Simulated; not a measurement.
# As4Hf, PBE: a self-consistent calculation at fixed positions

Program: an electronic-structure code (development build), plane waves with its own PAW datasets. The cell is a crystal's, with a point defect. It was generated, and needn't be a real material.

## Input

Lengths are in Å, energies in eV and positions fractional. Keys for the starting density, mixing and convergence are left out.

```yaml
crystal:
  lattice:
    - [3.892096, 0.000904, -0.007373]
    - [0.000904, 3.931844, 0.02747]
    - [-0.015101, 0.056261, 8.046599]
  atoms:
    - { symbol: As, position: [0.002576, 0.474246, 0.321018] }
    - { symbol: As, position: [0.419339, 0.999391, 0.708319] }
    - { symbol: As, position: [0.949016, 0.942346, 0.999698] }
    - { symbol: As, position: [0.473471, 0.451076, 0.013504] }
    - { symbol: Hf, position: [0.970666, 0.482993, 0.72762] }
kpoints:
  mp_grid: { grid: [5, 5, 3], shift: [0.0, 0.0, 0.0] }
magnetization:
  spin_polarized: false
scf:
  occupations: { method: cold, width: 0.0615 }
  lower_state_search: "off"
hamiltonian:
  pseudopotentials: { kind: paw }
  xc: pbe
basis:
  ecutwfc: 420
```

## Result

- Free energy: -35144.9520 eV per cell, -7028.9904 eV per atom (its zero depends on the PAW datasets)
- Energy extrapolated to zero smearing: -35144.9521 eV per cell
- Valence electrons: 86
- k-points at the start of the run: 38
- Spin: not polarised

Electrons near each atom are the smooth valence density's integral over a sphere (radii in Å: As 1.40, Hf 1.40). The spheres may overlap, only waves up to 11 Å⁻¹ are summed, and the values aren't ionic charges.

| Atom | Electrons |
|---|---|
| As 1 | 13.52 |
| As 2 | 14.16 |
| As 3 | 13.93 |
| As 4 | 13.90 |
| Hf 5 | 23.89 |

Long-wave Fourier components of the smooth valence density, as its integral over the cell times exp(-iG·r), in electrons:

| h k l | d, Å | Re | Im |
|---|---|---|---|
| 0 0 1 | 8.046 | 14.9 | 23.7 |
| 0 0 2 | 4.023 | -13.8 | -4.27 |
| 0 1 0 | 3.932 | -19.9 | -3.37 |
| 1 0 0 | 3.892 | 20.6 | -0.49 |
| 0 1 1 | 3.552 | 4.35 | 4.21 |
| 0 1 -1 | 3.513 | 4.15 | -0.96 |
| 1 0 -1 | 3.509 | -6.60 | 2.36 |
| 1 0 1 | 3.498 | -3.70 | 2.92 |
| 0 1 2 | 2.832 | 13.5 | -2.86 |
| 1 0 -2 | 2.803 | -12.8 | -6.00 |
| 0 1 -2 | 2.792 | 13.1 | 9.16 |
| 1 0 2 | 2.792 | -16.2 | 11.4 |
| 1 1 0 | 2.767 | -17.5 | -0.37 |
| 1 -1 0 | 2.765 | -15.0 | -5.86 |

This state isn't known to be the ground state.
